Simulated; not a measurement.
# GeS4SrLi, a composed functional: a self-consistent calculation at fixed positions

Program: an electronic-structure code (development build), plane waves with its own PAW datasets. The cell is a crystal's, with a point defect. It was generated, and needn't be a real material.

## Input

Lengths are in Å, energies in eV and positions fractional. Keys for the starting density, mixing and convergence are left out.

```yaml
crystal:
  lattice:
    - [-3.338471, 3.282559, 3.84538]
    - [3.338681, -3.165799, 3.747009]
    - [3.307913, 3.135241, -3.746832]
  atoms:
    - { symbol: Ge, position: [0.489164, 0.532275, 0.014517] }
    - { symbol: S, position: [0.139609, 0.559408, 0.037543] }
    - { symbol: S, position: [0.453439, 0.483907, 0.604155] }
    - { symbol: S, position: [0.515004, 0.122419, 0.941533] }
    - { symbol: S, position: [0.85289, 0.916409, 0.400702] }
    - { symbol: Sr, position: [0.051202, 0.016831, 0.021278] }
    - { symbol: Li, position: [0.239315, 0.719883, 0.491933] }
kpoints:
  mp_grid: { grid: [4, 4, 4], shift: [0.5, 0.0, 0.5] }
magnetization:
  spin_polarized: false
scf:
  occupations: { method: fermi_dirac }
  lower_state_search: "off"
hamiltonian:
  pseudopotentials: { kind: paw }
  xc: { exchange: r2scan, correlation: pbe }
basis:
  ecutwfc: 500
```

## Result

- Free energy: -11693.1677 eV per cell, -1670.4525 eV per atom (its zero depends on the PAW datasets)
- Energy extrapolated to zero smearing: -11693.0991 eV per cell
- Valence electrons: 51
- k-points at the start of the run: 32
- Spin: not polarised

Electrons near each atom are the smooth valence density's integral over a sphere (radii in Å: Ge 1.40, S 1.32, Sr 1.40, Li 1.40). The spheres may overlap, only waves up to 11 Å⁻¹ are summed, and the values aren't ionic charges.

| Atom | Electrons |
|---|---|
| Ge 1 | 13.20 |
| S 2 | 5.43 |
| S 3 | 5.39 |
| S 4 | 5.25 |
| S 5 | 5.27 |
| Sr 6 | 7.99 |
| Li 7 | 3.18 |

Long-wave Fourier components of the smooth valence density, as its integral over the cell times exp(-iG·r), in electrons:

| h k l | d, Å | Re | Im |
|---|---|---|---|
| 0 1 0 | 5.001 | -6.49 | 4.21 |
| 1 0 -1 | 5.000 | -6.71 | 0.78 |
| 1 0 0 | 4.976 | -8.11 | -6.12 |
| 0 1 -1 | 4.827 | -8.06 | -0.67 |
| 1 -1 0 | 4.638 | 16.4 | 3.83 |
| 0 0 1 | 4.594 | 17.0 | -1.40 |
| 1 1 -1 | 3.795 | 6.75 | -1.90 |
| 1 -1 -1 | 3.323 | 5.44 | 1.03 |
| 1 -1 1 | 3.208 | 8.52 | -1.85 |
| 2 0 -1 | 2.969 | 15.7 | -8.82 |
| 1 1 0 | 2.958 | 15.6 | 5.26 |
| 0 2 -1 | 2.906 | 12.5 | -9.29 |
| 1 1 -2 | 2.894 | 15.8 | 7.21 |
| 2 -1 -1 | 2.772 | -4.30 | -3.80 |

This state isn't known to be the ground state.
